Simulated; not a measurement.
# Fe2VGa, LDA with spin-orbit coupling: a self-consistent calculation at fixed positions

Program: an electronic-structure code (development build), plane waves with its own PAW datasets. The cell is a known structure type with other elements put in, then strained and with its atoms displaced. It was generated, and needn't be a real material.

## Input

Lengths are in Å, energies in eV and positions fractional. Keys for the starting density, mixing and convergence are left out.

```yaml
crystal:
  lattice:
    - [0.014614, 2.866477, 2.837914]
    - [2.86326, 0.019258, 2.83327]
    - [2.88289, 2.881462, -0.000372]
  atoms:
    - { symbol: Fe, position: [0.239731, 0.253538, 0.251701] }
    - { symbol: Fe, position: [0.746551, 0.754533, 0.770914] }
    - { symbol: V, position: [0.010042, 0.979329, 0.009852] }
    - { symbol: Ga, position: [0.486412, 0.513715, 0.519833] }
kpoints:
  mp_grid: { grid: [6, 6, 5], shift: [0.0, 0.0, 0.5] }
magnetization:
  noncollinear: true
  spin_orbit: true
scf:
  occupations: { method: gaussian, width: 0.0404 }
hamiltonian:
  pseudopotentials: { kind: paw_fr }
  xc: lda
basis:
  ecutwfc: 420
```

## Result

- Free energy: -15409.3882 eV per cell, -3852.3471 eV per atom (its zero depends on the PAW datasets)
- Energy extrapolated to zero smearing: -15409.3881 eV per cell
- Valence electrons: 58
- k-points at the start of the run: 92
- Spin: spinor wavefunctions, with every site's spin moment under 0.01 μB

Electrons near each atom are the smooth valence density's integral over a sphere (radii in Å: Fe 1.40, V 1.40, Ga 1.40). The spheres may overlap, only waves up to 11 Å⁻¹ are summed, and the values aren't ionic charges.

| Atom | Electrons |
|---|---|
| Fe 1 | 16.20 |
| Fe 2 | 16.19 |
| V 3 | 12.58 |
| Ga 4 | 12.72 |

Long-wave Fourier components of the smooth valence density, as the integral over the cell of the density times exp(-iG·r), in electrons:

| h k l | d, Å | Re | Im |
|---|---|---|---|
| 0 0 1 | 3.310 | 0.86 | 0.54 |
| 1 1 1 | 3.310 | -2.67 | 1.36 |
| 1 0 0 | 3.287 | -0.14 | -1.36 |
| 0 1 0 | 3.280 | -0.64 | 1.98 |
| 0 1 1 | 2.866 | -5.50 | 0.85 |
| 1 0 1 | 2.864 | -5.42 | -0.74 |
| 1 1 0 | 2.836 | -5.41 | 0.14 |
| 1 1 2 | 2.038 | 29.3 | -4.15 |
| 1 0 -1 | 2.017 | 29.2 | 3.36 |
| 2 1 1 | 2.017 | 29.4 | -0.78 |
| 1 2 1 | 2.014 | 29.1 | -2.02 |
| 1 -1 0 | 2.014 | 29.2 | 1.25 |
| 0 1 -1 | 2.014 | 29.3 | 2.11 |
| 0 1 2 | 1.732 | -2.87 | 2.36 |

This state isn't known to be the ground state.
